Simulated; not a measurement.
# Li2Rh2Sn8, a composed functional: a self-consistent calculation at fixed positions

Program: an electronic-structure code (development build), plane waves with its own PAW datasets. The cell matches entry 1536690 of the Crystallography Open Database, at 0.978 times its volume per atom.

## Input

Lengths are in Å, energies in eV and positions fractional. Keys for the starting density, mixing and convergence are left out.

```yaml
crystal:
  lattice:
    - [0.0, 6.538435, 0.0]
    - [6.538435, 0.0, 0.0]
    - [3.269217, 3.269217, -5.63985]
  atoms:
    - { symbol: Li, position: [0.0, 0.0, 0.0] }
    - { symbol: Li, position: [0.5, 0.5, 0.0] }
    - { symbol: Rh, position: [0.25, 0.25, 0.5] }
    - { symbol: Rh, position: [0.75, 0.75, 0.5] }
    - { symbol: Sn, position: [0.70492, 0.52566, 0.26942] }
    - { symbol: Sn, position: [0.52566, 0.02566, 0.26942] }
    - { symbol: Sn, position: [0.02566, 0.20492, 0.26942] }
    - { symbol: Sn, position: [0.20492, 0.70492, 0.26942] }
    - { symbol: Sn, position: [0.79508, 0.29508, 0.73058] }
    - { symbol: Sn, position: [0.97434, 0.79508, 0.73058] }
    - { symbol: Sn, position: [0.47434, 0.97434, 0.73058] }
    - { symbol: Sn, position: [0.29508, 0.47434, 0.73058] }
kpoints:
  mp_grid: { grid: [3, 3, 3], shift: [0.0, 0.0, 0.5] }
magnetization:
  spin_polarized: false
scf:
  occupations: { method: gaussian, width: 0.0993 }
  lower_state_search: "off"
hamiltonian:
  pseudopotentials: { kind: paw }
  xc: { exchange: rpbe, correlation: pbe }
basis:
  ecutwfc: 420
```

## Result

- Free energy: -61497.2111 eV per cell, -5124.7676 eV per atom (its zero depends on the PAW datasets)
- Energy extrapolated to zero smearing: -61497.2077 eV per cell
- Valence electrons: 152
- k-points at the start of the run: 6
- Spin: not polarised

Electrons near each atom are the smooth valence density's integral over a sphere (radii in Å: Li 1.40, Rh 1.40, Sn 1.40). The spheres may overlap, only waves up to 11 Å⁻¹ are summed, and the values aren't ionic charges.

| Atom | Electrons |
|---|---|
| Li 1 | 2.89 |
| Li 2 | 2.89 |
| Rh 3 | 16.38 |
| Rh 4 | 16.38 |
| Sn 5 | 12.29 |
| Sn 6 | 12.29 |
| Sn 7 | 12.29 |
| Sn 8 | 12.29 |
| Sn 9 | 12.29 |
| Sn 10 | 12.29 |
| Sn 11 | 12.29 |
| Sn 12 | 12.29 |

Long-wave Fourier components of the smooth valence density, as its integral over the cell times exp(-iG·r), in electrons:

| h k l | d, Å | Re | Im |
|---|---|---|---|
| 0 0 1 | 5.640 | -36.0 | 0.00 |
| 1 1 1 | 4.623 | 7.77 | 0.00 |
| 1 -1 0 | 4.623 | 7.77 | 0.00 |
| 1 1 0 | 3.575 | -17.8 | 0.00 |
| 1 -1 1 | 3.575 | -17.8 | 0.00 |
| 1 -1 -1 | 3.575 | -17.8 | 0.00 |
| 1 1 2 | 3.575 | -17.8 | 0.00 |
| 0 2 1 | 3.269 | -3.01 | 0.00 |
| 2 0 1 | 3.269 | -3.01 | 0.00 |
| 1 2 1 | 2.830 | 31.3 | 0.00 |
| 1 2 2 | 2.830 | 31.3 | 0.00 |
| 2 1 1 | 2.830 | -31.3 | 0.00 |
| 2 1 2 | 2.830 | -31.3 | 0.00 |
| 1 -2 0 | 2.830 | -31.3 | 0.00 |

This state isn't known to be the ground state.
